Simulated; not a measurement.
# TeS3Cu3Cl, r2SCAN: a self-consistent calculation at fixed positions

Program: an electronic-structure code (development build), plane waves with its own PAW datasets. The cell is a crystal's, with a point defect. It was generated, and needn't be a real material.

## Input

Lengths are in Å, energies in eV and positions fractional. Keys for the starting density, mixing and convergence are left out.

```yaml
crystal:
  lattice:
    - [3.751847, 2.143935, 3.472679]
    - [-3.858624, 2.245822, 3.523577]
    - [0.034848, -4.392883, 3.500044]
  atoms:
    - { symbol: Te, position: [0.201658, 0.258722, 0.266372] }
    - { symbol: S, position: [0.56499, 0.53735, 0.599715] }
    - { symbol: Cu, position: [0.734655, 0.241629, 0.732819], spin: 1.0 }
    - { symbol: Cu, position: [0.771128, 0.767306, 0.173072], spin: 1.0 }
    - { symbol: Cu, position: [0.185339, 0.785709, 0.755663], spin: 1.0 }
    - { symbol: S, position: [0.937956, 0.460003, 0.997463] }
    - { symbol: S, position: [0.940211, 0.976334, 0.446728] }
    - { symbol: Cl, position: [0.466482, 0.907787, 0.940731] }
kpoints:
  mp_grid: { grid: [3, 3, 3], shift: [0.0, 0.0, 0.0] }
magnetization:
  spin_polarized: true
scf:
  occupations: { method: tetrahedron }
hamiltonian:
  pseudopotentials: { kind: paw }
  xc: r2scan
total_charge: 1
basis:
  ecutwfc: 500
```

## Result

- Free energy: -30696.1422 eV per cell, -3837.0178 eV per atom (its zero depends on the PAW datasets)
- Valence electrons: 97
- k-points at the start of the run: 14
- Spin: collinear
- Total spin moment of the cell: about 1.0 μB

Electrons near each atom are the smooth valence density's integral over a sphere (radii in Å: Te 1.40, S 1.32, Cu 1.40, Cl 1.28). The spheres may overlap, only waves up to 11 Å⁻¹ are summed, and the values aren't ionic charges. The spin moments are the program's own, from other spheres that don't overlap.

| Atom | Electrons | Spin moment, μB |
|---|---|---|
| Te 1 | 13.95 | -0.08 |
| S 2 | 5.29 | 0.33 |
| Cu 3 | 18.67 | 0.22 |
| Cu 4 | 18.54 | 0.06 |
| Cu 5 | 18.39 | 0.16 |
| S 6 | 5.39 | 0.04 |
| S 7 | 5.35 | 0.03 |
| Cl 8 | 6.27 | 0.01 |

Long-wave Fourier components of the smooth valence density, as its integral over the cell times exp(-iG·r), in electrons:

| h k l | d, Å | Re | Im |
|---|---|---|---|
| 0 1 0 | 5.656 | 6.11 | 7.40 |
| 0 0 1 | 5.581 | 7.14 | 9.45 |
| 1 0 0 | 5.504 | 10.1 | 10.1 |
| 0 1 1 | 4.111 | 2.32 | 12.7 |
| 1 1 0 | 4.103 | 5.06 | 0.30 |
| 1 0 1 | 4.101 | 1.86 | -1.13 |
| 0 1 -1 | 3.848 | -1.67 | 9.51 |
| 1 -1 0 | 3.804 | -3.32 | -5.36 |
| 1 0 -1 | 3.760 | -2.63 | 9.14 |
| 1 1 1 | 3.498 | -18.8 | 50.3 |
| 1 -1 1 | 3.166 | 8.79 | -49.6 |
| 1 1 -1 | 3.141 | -13.9 | -53.0 |
| 1 -1 -1 | 3.121 | -15.8 | 49.0 |
| 0 2 0 | 2.828 | -41.9 | 12.4 |

This state isn't known to be the ground state.
